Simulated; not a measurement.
# Ge2Zr2S2, PBE: a self-consistent calculation at fixed positions

Program: an electronic-structure code (development build), plane waves with its own PAW datasets. The cell matches entry 1538435 of the Crystallography Open Database, at 1.047 times its volume per atom.

## Input

Lengths are in Å, energies in eV and positions fractional. Keys for the starting density, mixing and convergence are left out.

```yaml
crystal:
  lattice:
    - [3.666158, 0.0, 0.0]
    - [0.0, 3.666158, 0.0]
    - [0.0, 0.0, 8.12445]
  atoms:
    - { symbol: Ge, position: [0.0, 0.0, 0.0] }
    - { symbol: Ge, position: [0.5, 0.5, 0.0] }
    - { symbol: Zr, position: [0.0, 0.5, 0.277] }
    - { symbol: Zr, position: [0.5, 0.0, 0.723] }
    - { symbol: S, position: [0.0, 0.5, 0.622] }
    - { symbol: S, position: [0.5, 0.0, 0.378] }
kpoints:
  mp_grid: { grid: [5, 5, 3], shift: [0.0, 0.0, 0.0] }
magnetization:
  spin_polarized: false
scf:
  occupations: { method: fermi_dirac }
  lower_state_search: "off"
hamiltonian:
  pseudopotentials: { kind: paw }
  xc: pbe
basis:
  ecutwfc: 420
```

## Result

- Free energy: -18768.7128 eV per cell, -3128.1188 eV per atom (its zero depends on the PAW datasets)
- Energy extrapolated to zero smearing: -18768.6757 eV per cell
- Valence electrons: 64
- k-points at the start of the run: 12
- Spin: not polarised

Electrons near each atom are the smooth valence density's integral over a sphere (radii in Å: Ge 1.40, Zr 1.40, S 1.32). The spheres may overlap, only waves up to 11 Å⁻¹ are summed, and the values aren't ionic charges.

| Atom | Electrons |
|---|---|
| Ge 1 | 13.23 |
| Ge 2 | 13.23 |
| Zr 3 | 9.93 |
| Zr 4 | 9.93 |
| S 5 | 5.43 |
| S 6 | 5.43 |

Long-wave Fourier components of the smooth valence density, as its integral over the cell times exp(-iG·r), in electrons:

| h k l | d, Å | Re | Im |
|---|---|---|---|
| 0 0 1 | 8.124 | 15.0 | 0.00 |
| 0 0 2 | 4.062 | 7.88 | 0.00 |
| 0 1 1 | 3.342 | 0.00 | 8.71 |
| 0 1 -1 | 3.342 | 0.00 | -8.71 |
| 1 0 1 | 3.342 | 0.00 | -8.71 |
| 1 0 -1 | 3.342 | 0.00 | 8.71 |
| 0 1 2 | 2.722 | 0.00 | 0.99 |
| 0 1 -2 | 2.722 | 0.00 | -0.99 |
| 1 0 2 | 2.722 | 0.00 | -0.99 |
| 1 0 -2 | 2.722 | 0.00 | 0.99 |
| 0 0 3 | 2.708 | 25.8 | 0.00 |
| 1 1 0 | 2.592 | 4.05 | 0.00 |
| 1 -1 0 | 2.592 | 4.05 | 0.00 |
| 1 1 1 | 2.470 | 21.2 | 0.00 |

This state isn't known to be the ground state.
